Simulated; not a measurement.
# SrFe2As2, PBE: a self-consistent calculation at fixed positions

Program: an electronic-structure code (development build), plane waves with its own PAW datasets. The cell matches entry 9016523 of the Crystallography Open Database, at 1.030 times its volume per atom.

## Input

Lengths are in Å, energies in eV and positions fractional. Keys for the starting density, mixing and convergence are left out.

```yaml
crystal:
  lattice:
    - [-2.81631, 2.785614, 0.0]
    - [0.0, 2.785614, 6.20812]
    - [2.81631, 2.785614, 0.0]
  atoms:
    - { symbol: Sr, position: [0.0, 0.0, 0.0] }
    - { symbol: Fe, position: [0.75, 0.5, 0.25] }
    - { symbol: Fe, position: [0.25, 0.5, 0.75] }
    - { symbol: As, position: [0.6388, 0.7224, 0.6388] }
    - { symbol: As, position: [0.3612, 0.2776, 0.3612] }
kpoints:
  mp_grid: { grid: [5, 3, 5], shift: [0.5, 0.0, 0.5] }
magnetization:
  spin_polarized: false
scf:
  occupations: { method: fermi_dirac }
  lower_state_search: "off"
hamiltonian:
  pseudopotentials: { kind: paw }
  xc: pbe
basis:
  ecutwfc: 420
```

## Result

- Free energy: -22219.8758 eV per cell, -4443.9752 eV per atom (its zero depends on the PAW datasets)
- Energy extrapolated to zero smearing: -22219.7895 eV per cell
- Valence electrons: 72
- k-points at the start of the run: 24
- Spin: not polarised

Electrons near each atom are the smooth valence density's integral over a sphere (radii in Å: Sr 1.40, Fe 1.40, As 1.40). The spheres may overlap, only waves up to 11 Å⁻¹ are summed, and the values aren't ionic charges.

| Atom | Electrons |
|---|---|
| Sr 1 | 8.06 |
| Fe 2 | 15.79 |
| Fe 3 | 15.79 |
| As 4 | 14.30 |
| As 5 | 14.30 |

Long-wave Fourier components of the smooth valence density, as its integral over the cell times exp(-iG·r), in electrons:

| h k l | d, Å | Re | Im |
|---|---|---|---|
| 0 1 0 | 6.208 | -26.1 | 0.00 |
| 0 0 1 | 3.774 | -8.93 | 0.00 |
| 0 1 1 | 3.774 | -8.93 | 0.00 |
| 1 0 0 | 3.774 | -8.93 | 0.00 |
| 1 1 0 | 3.774 | -8.93 | 0.00 |
| 0 2 0 | 3.104 | 8.64 | 0.00 |
| 0 1 -1 | 2.862 | 21.1 | 0.00 |
| 0 2 1 | 2.862 | 21.1 | 0.00 |
| 1 2 0 | 2.862 | 21.1 | 0.00 |
| 1 -1 0 | 2.862 | 21.1 | 0.00 |
| 1 0 -1 | 2.816 | 1.54 | 0.00 |
| 1 1 1 | 2.786 | 1.48 | 0.00 |
| 1 -1 -1 | 2.565 | 21.4 | 0.00 |
| 1 1 -1 | 2.565 | 21.4 | 0.00 |

This state isn't known to be the ground state.
